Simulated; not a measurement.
# In2Co3S2, PBEsol with spin-orbit coupling: a self-consistent calculation at fixed positions

Program: an electronic-structure code (development build), plane waves with its own PAW datasets. The cell is strained, with displaced atoms. It was generated, and needn't be a real material.

## Input

Lengths are in Å, energies in eV and positions fractional. Keys for the starting density, mixing and convergence are left out.

```yaml
crystal:
  lattice:
    - [-0.045214, -3.06589, 4.378258]
    - [2.647152, -1.668442, -4.431921]
    - [2.899038, 1.663946, 4.371874]
  atoms:
    - { symbol: In, position: [0.001727, 0.008391, 0.995562] }
    - { symbol: Co, position: [0.985483, 0.509017, 0.518508], spin: 3, spin_axis: [0.52678, 0.30235, 0.79441] }
    - { symbol: Co, position: [0.480861, 0.975334, 0.490027], spin: 3, spin_axis: [0.52678, 0.30235, 0.79441] }
    - { symbol: Co, position: [0.013105, 0.994584, 0.503075], spin: 3, spin_axis: [0.52678, 0.30235, 0.79441] }
    - { symbol: S, position: [0.754508, 0.288967, 0.839143] }
    - { symbol: S, position: [0.2808, 0.749928, 0.19467] }
    - { symbol: In, position: [0.473803, 0.480869, 0.498376] }
kpoints:
  mp_grid: { grid: [4, 4, 4], shift: [0.0, 0.5, 0.5] }
magnetization:
  noncollinear: true
  spin_orbit: true
scf:
  occupations: { method: cold, width: 0.0833 }
hamiltonian:
  pseudopotentials: { kind: paw_fr }
  xc: pbesol
basis:
  ecutwfc: 420
```

## Result

- Free energy: -28105.9153 eV per cell, -4015.1308 eV per atom (its zero depends on the PAW datasets)
- Energy extrapolated to zero smearing: -28105.9158 eV per cell
- Valence electrons: 89
- k-points at the start of the run: 64
- Spin: spinor wavefunctions
- Total spin moment of the cell: about (0.1, 0.1, 0.2) μB

Electrons near each atom are the smooth valence density's integral over a sphere (radii in Å: In 1.40, Co 1.39, S 1.32). The spheres may overlap, only waves up to 11 Å⁻¹ are summed, and the values aren't ionic charges. The spin moments are the program's own, under a smooth weight round each atom that overlaps its neighbours', so an atom can show some of a neighbour's spin and they needn't add up to the total.

| Atom | Electrons | Spin moment (x, y, z), μB |
|---|---|---|
| In 1 | 11.43 | 0.00, 0.00, 0.00 |
| Co 2 | 17.06 | 0.04, 0.02, 0.06 |
| Co 3 | 17.27 | 0.03, 0.02, 0.05 |
| Co 4 | 17.29 | 0.03, 0.02, 0.04 |
| S 5 | 5.48 | 0.01, 0.01, 0.01 |
| S 6 | 5.96 | 0.01, 0.00, 0.01 |
| In 7 | 11.52 | 0.00, 0.00, 0.00 |

Long-wave Fourier components of the smooth valence density, as its integral over the cell times exp(-iG·r), in electrons:

| h k l | d, Å | Re | Im |
|---|---|---|---|
| 0 0 1 | 4.583 | -40.6 | 0.87 |
| 0 1 0 | 4.449 | 13.6 | 2.04 |
| 1 0 0 | 4.417 | 14.1 | -3.27 |
| 1 -1 1 | 4.394 | 12.7 | 3.19 |
| 0 1 -1 | 3.891 | -2.74 | -0.84 |
| 1 -1 0 | 3.880 | -2.88 | -2.55 |
| 1 0 1 | 3.816 | -2.72 | 7.52 |
| 1 0 -1 | 2.784 | 5.94 | -0.19 |
| 0 1 1 | 2.772 | 5.55 | -5.03 |
| 1 -1 2 | 2.748 | 5.01 | -1.54 |
| 1 -2 1 | 2.712 | 5.97 | -0.02 |
| 1 1 0 | 2.701 | 5.95 | -3.79 |
| 2 -1 1 | 2.672 | 5.73 | 3.27 |
| 1 -1 -1 | 2.382 | 8.60 | 2.49 |

This state isn't known to be the ground state.
